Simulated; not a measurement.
# Th2Al4, r2SCAN: a self-consistent calculation at fixed positions

Program: an electronic-structure code (development build), plane waves with its own PAW datasets. The cell is a known structure type with other elements put in, then strained and with its atoms displaced. It was generated, and needn't be a real material.

## Input

Lengths are in Å, energies in eV and positions fractional. Keys for the starting density, mixing and convergence are left out.

```yaml
crystal:
  lattice:
    - [-2.310809, 4.026044, 3.929914]
    - [4.847437, -0.027434, 0.165351]
    - [2.26606, 3.875829, -3.807526]
  atoms:
    - { symbol: Th, position: [0.241136, 0.992865, 0.227181] }
    - { symbol: Th, position: [0.667491, 0.88595, 0.787548] }
    - { symbol: Al, position: [0.299339, 0.348251, 0.603211] }
    - { symbol: Al, position: [0.851891, 0.315914, 0.203448] }
    - { symbol: Al, position: [0.697728, 0.627587, 0.36653] }
    - { symbol: Al, position: [0.029601, 0.634274, 0.835551] }
kpoints:
  mp_grid: { grid: [3, 4, 4], shift: [0.5, 0.5, 0.5] }
magnetization:
  spin_polarized: false
scf:
  occupations: { method: fermi_dirac, width: 0.1256 }
  lower_state_search: "off"
hamiltonian:
  pseudopotentials: { kind: paw }
  xc: r2scan
basis:
  ecutwfc: 500
```

## Result

- Free energy: -28651.5599 eV per cell, -4775.2600 eV per atom (its zero depends on the PAW datasets)
- Energy extrapolated to zero smearing: -28651.4620 eV per cell
- Valence electrons: 36
- k-points at the start of the run: 24
- Spin: not polarised

Electrons near each atom are the smooth valence density's integral over a sphere (radii in Å: Th 1.40, Al 1.40). The spheres may overlap, only waves up to 11 Å⁻¹ are summed, and the values aren't ionic charges.

| Atom | Electrons |
|---|---|
| Th 1 | 8.44 |
| Th 2 | 8.48 |
| Al 3 | 1.97 |
| Al 4 | 2.19 |
| Al 5 | 2.11 |
| Al 6 | 2.15 |

Long-wave Fourier components of the smooth valence density, as the integral over the cell of the density times exp(-iG·r), in electrons:

| h k l | d, Å | Re | Im |
|---|---|---|---|
| 1 0 0 | 5.671 | -1.86 | 0.12 |
| 0 0 1 | 5.495 | 1.90 | -0.61 |
| 0 1 0 | 4.256 | 8.09 | 4.26 |
| 1 -1 0 | 4.150 | 1.51 | -0.85 |
| 0 1 1 | 4.102 | -1.82 | -0.23 |
| 1 -1 -1 | 4.004 | 9.14 | -1.08 |
| 1 0 1 | 3.949 | -7.49 | -2.13 |
| 1 0 -1 | 3.943 | 9.01 | 3.52 |
| 1 1 0 | 2.955 | -3.52 | -2.40 |
| 0 1 -1 | 2.921 | 3.56 | 1.53 |
| 1 1 1 | 2.903 | -6.09 | -4.05 |
| 1 -1 1 | 2.887 | -7.12 | 0.88 |
| 2 -1 0 | 2.850 | -6.91 | -1.68 |
| 2 0 0 | 2.836 | -5.19 | -2.88 |

This state isn't known to be the ground state.
